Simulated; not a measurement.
# O8W2K4, PBE: a self-consistent calculation at fixed positions

Program: an electronic-structure code (development build), plane waves with its own PAW datasets. The cell is a known structure type with other elements put in, at an estimated volume. It was generated, and needn't be a real material.

## Input

Lengths are in Å, energies in eV and positions fractional. Keys for the starting density, mixing and convergence are left out.

```yaml
crystal:
  lattice:
    - [0.0, 5.070565, 5.070565]
    - [5.070565, 0.0, 5.070565]
    - [5.070565, 5.070565, 0.0]
  atoms:
    - { symbol: O, position: [0.26225, 0.26225, 0.26225] }
    - { symbol: O, position: [0.28674, 0.73775, 0.73775] }
    - { symbol: O, position: [0.26225, 0.26225, 0.71326] }
    - { symbol: O, position: [0.73775, 0.28674, 0.73775] }
    - { symbol: O, position: [0.71326, 0.26225, 0.26225] }
    - { symbol: O, position: [0.73775, 0.73775, 0.73775] }
    - { symbol: O, position: [0.26225, 0.71326, 0.26225] }
    - { symbol: O, position: [0.73775, 0.73775, 0.28674] }
    - { symbol: W, position: [0.375, 0.375, 0.375] }
    - { symbol: W, position: [0.625, 0.625, 0.625] }
    - { symbol: K, position: [0.0, 0.0, 0.0] }
    - { symbol: K, position: [0.5, 0.0, 0.0] }
    - { symbol: K, position: [0.0, 0.0, 0.5] }
    - { symbol: K, position: [0.0, 0.5, 0.0] }
kpoints:
  mp_grid: { grid: [3, 3, 3], shift: [0.0, 0.0, 0.0] }
magnetization:
  spin_polarized: false
scf:
  occupations: { method: fermi_dirac }
  lower_state_search: "off"
hamiltonian:
  pseudopotentials: { kind: paw }
  xc: pbe
basis:
  ecutwfc: 420
```

## Result

- Free energy: -31466.5516 eV per cell, -2247.6108 eV per atom (its zero depends on the PAW datasets)
- Energy extrapolated to zero smearing: -31466.5516 eV per cell
- Valence electrons: 112
- k-points at the start of the run: 4
- Spin: not polarised

Electrons near each atom are the smooth valence density's integral over a sphere (radii in Å: O 0.95, W 1.40, K 1.40). The spheres may overlap, only waves up to 11 Å⁻¹ are summed, and the values aren't ionic charges.

| Atom | Electrons |
|---|---|
| O 1 | 5.56 |
| O 2 | 5.56 |
| O 3 | 5.56 |
| O 4 | 5.56 |
| O 5 | 5.56 |
| O 6 | 5.56 |
| O 7 | 5.56 |
| O 8 | 5.56 |
| W 9 | 12.45 |
| W 10 | 12.45 |
| K 11 | 7.89 |
| K 12 | 7.89 |
| K 13 | 7.89 |
| K 14 | 7.89 |

Long-wave Fourier components of the smooth valence density, as its integral over the cell times exp(-iG·r), in electrons:

| h k l | d, Å | Re | Im |
|---|---|---|---|
| 0 0 1 | 5.855 | -6.28 | 0.00 |
| 0 1 0 | 5.855 | -6.28 | 0.00 |
| 1 0 0 | 5.855 | -6.28 | 0.00 |
| 1 1 1 | 5.855 | 6.28 | 0.00 |
| 1 2 1 | 3.585 | -17.5 | 0.00 |
| 2 1 1 | 3.585 | -17.5 | 0.00 |
| 0 1 -1 | 3.585 | 17.5 | 0.00 |
| 1 0 -1 | 3.585 | 17.5 | 0.00 |
| 1 1 2 | 3.585 | -17.5 | 0.00 |
| 1 -1 0 | 3.585 | 17.5 | 0.00 |
| 0 1 2 | 3.058 | 22.1 | 0.00 |
| 0 2 1 | 3.058 | 22.1 | 0.00 |
| 1 0 2 | 3.058 | 22.1 | 0.00 |
| 1 1 -1 | 3.058 | -22.1 | 0.00 |

This state isn't known to be the ground state.
